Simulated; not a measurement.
# AgSb2F12, PBE: a self-consistent calculation at fixed positions

Program: an electronic-structure code (development build), plane waves with its own PAW datasets. The cell is a slab in vacuum. It was generated, and needn't be a real material.

## Input

Lengths are in Å, energies in eV and positions fractional. Keys for the starting density, mixing and convergence are left out.

```yaml
crystal:
  lattice:
    - [5.242059, 0.0, 0.0]
    - [2.340681, 10.99946, 0.0]
    - [0.0, 0.0, 11.447133]
  atoms:
    - { symbol: Ag, position: [0.257149, 0.230007, 0.305116] }
    - { symbol: Sb, position: [0.687797, 0.188727, 0.04325] }
    - { symbol: Sb, position: [0.031123, 0.577435, 0.228814] }
    - { symbol: F, position: [0.018796, 0.982028, 0.31217] }
    - { symbol: F, position: [0.412062, 0.503372, 0.318692] }
    - { symbol: F, position: [0.764207, 0.365612, 0.012172] }
    - { symbol: F, position: [0.970094, 0.399957, 0.24036] }
    - { symbol: F, position: [0.572857, 0.066325, 0.110085] }
    - { symbol: F, position: [0.135853, 0.696923, 0.178914] }
    - { symbol: F, position: [0.564353, 0.855374, 0.261584] }
    - { symbol: F, position: [0.186088, 0.90562, 0.046979] }
    - { symbol: F, position: [0.522553, 0.272642, 0.174645] }
    - { symbol: F, position: [0.23459, 0.470597, 0.076357] }
    - { symbol: F, position: [0.000642, 0.16938, 0.131345] }
    - { symbol: F, position: [0.740355, 0.585613, 0.159321] }
kpoints:
  mp_grid: { grid: [4, 2, 1], shift: [0.0, 0.5, 0.0] }
magnetization:
  spin_polarized: false
scf:
  occupations: { method: fermi_dirac }
  lower_state_search: "off"
hamiltonian:
  pseudopotentials: { kind: paw }
  xc: pbe
basis:
  ecutwfc: 420
```

## Result

- Free energy: -30240.8194 eV per cell, -2016.0546 eV per atom (its zero depends on the PAW datasets)
- Energy extrapolated to zero smearing: -30240.4651 eV per cell
- Valence electrons: 133
- k-points at the start of the run: 4
- Spin: not polarised

Electrons near each atom are the smooth valence density's integral over a sphere (radii in Å: Ag 1.40, Sb 1.40, F 0.96). The spheres may overlap, only waves up to 11 Å⁻¹ are summed, and the values aren't ionic charges.

| Atom | Electrons |
|---|---|
| Ag 1 | 17.70 |
| Sb 2 | 13.81 |
| Sb 3 | 14.46 |
| F 4 | 6.37 |
| F 5 | 6.54 |
| F 6 | 6.56 |
| F 7 | 6.62 |
| F 8 | 6.75 |
| F 9 | 6.85 |
| F 10 | 6.36 |
| F 11 | 6.36 |
| F 12 | 6.77 |
| F 13 | 6.56 |
| F 14 | 6.72 |
| F 15 | 6.81 |

Long-wave Fourier components of the smooth valence density, as the integral over the cell of the density times exp(-iG·r), in electrons:

| h k l | d, Å | Re | Im |
|---|---|---|---|
| 0 0 1 | 11.447 | 43.4 | -94.8 |
| 0 1 0 | 10.999 | -11.3 | -30.2 |
| 0 1 1 | 7.931 | -15.4 | -0.81 |
| 0 1 -1 | 7.931 | 14.1 | -25.7 |
| 0 0 2 | 5.724 | -30.2 | -28.8 |
| 0 2 0 | 5.500 | -3.68 | -11.4 |
| 1 0 0 | 5.127 | 9.24 | -8.63 |
| 0 1 2 | 5.077 | 13.2 | -4.05 |
| 0 1 -2 | 5.077 | 15.8 | -11.8 |
| 1 1 0 | 5.069 | -5.36 | 12.8 |
| 0 2 1 | 4.957 | -14.3 | -3.33 |
| 0 2 -1 | 4.957 | 9.93 | -7.23 |
| 1 0 1 | 4.679 | -14.3 | 5.47 |
| 1 0 -1 | 4.679 | 15.2 | 25.9 |

This state isn't known to be the ground state.
